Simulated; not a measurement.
# CoTiSb, r2SCAN: a self-consistent calculation at fixed positions

Program: an electronic-structure code (development build), plane waves with its own PAW datasets. The cell is a known structure type with other elements put in, at an estimated volume. It was generated, and needn't be a real material.

## Input

Lengths are in Å, energies in eV and positions fractional. Keys for the starting density, mixing and convergence are left out.

```yaml
crystal:
  lattice:
    - [0.0, 2.987335, 2.987335]
    - [2.987335, 0.0, 2.987335]
    - [2.987335, 2.987335, 0.0]
  atoms:
    - { symbol: Co, position: [0.0, 0.0, 0.0] }
    - { symbol: Ti, position: [0.25, 0.25, 0.25] }
    - { symbol: Sb, position: [0.75, 0.75, 0.75] }
kpoints:
  mp_grid: { grid: [5, 5, 5], shift: [0.0, 0.0, 0.0] }
magnetization:
  spin_polarized: true
  magnetic_field: -34.73
scf:
  occupations: { method: fermi_dirac }
hamiltonian:
  pseudopotentials: { kind: paw }
  xc: r2scan
basis:
  ecutwfc: 500
```

## Result

- Free energy: -14136.9518 eV per cell, -4712.3173 eV per atom (its zero depends on the PAW datasets)
- Energy extrapolated to zero smearing: -14136.9513 eV per cell
- Valence electrons: 44
- k-points at the start of the run: 10
- Spin: collinear, with every site's spin moment under 0.01 μB

Electrons near each atom are the smooth valence density's integral over a sphere (radii in Å: Co 1.39, Ti 1.40, Sb 1.40). The spheres may overlap, only waves up to 11 Å⁻¹ are summed, and the values aren't ionic charges.

| Atom | Electrons |
|---|---|
| Co 1 | 17.15 |
| Ti 2 | 10.86 |
| Sb 3 | 13.39 |

Long-wave Fourier components of the smooth valence density, as its integral over the cell times exp(-iG·r), in electrons:

| h k l | d, Å | Re | Im |
|---|---|---|---|
| 0 0 1 | 3.450 | 13.6 | 1.85 |
| 0 1 0 | 3.450 | 13.6 | 1.85 |
| 1 0 0 | 3.450 | 13.6 | 1.85 |
| 1 1 1 | 3.450 | 13.6 | -1.85 |
| 0 1 1 | 2.987 | -3.42 | 0.00 |
| 1 0 1 | 2.987 | -3.42 | 0.00 |
| 1 1 0 | 2.987 | -3.42 | 0.00 |
| 0 1 -1 | 2.112 | 21.3 | 0.00 |
| 1 0 -1 | 2.112 | 21.3 | 0.00 |
| 1 1 2 | 2.112 | 21.3 | 0.00 |
| 1 2 1 | 2.112 | 21.3 | 0.00 |
| 1 -1 0 | 2.112 | 21.3 | 0.00 |
| 2 1 1 | 2.112 | 21.3 | 0.00 |
| 0 1 2 | 1.801 | 8.56 | -0.95 |

This state isn't known to be the ground state.
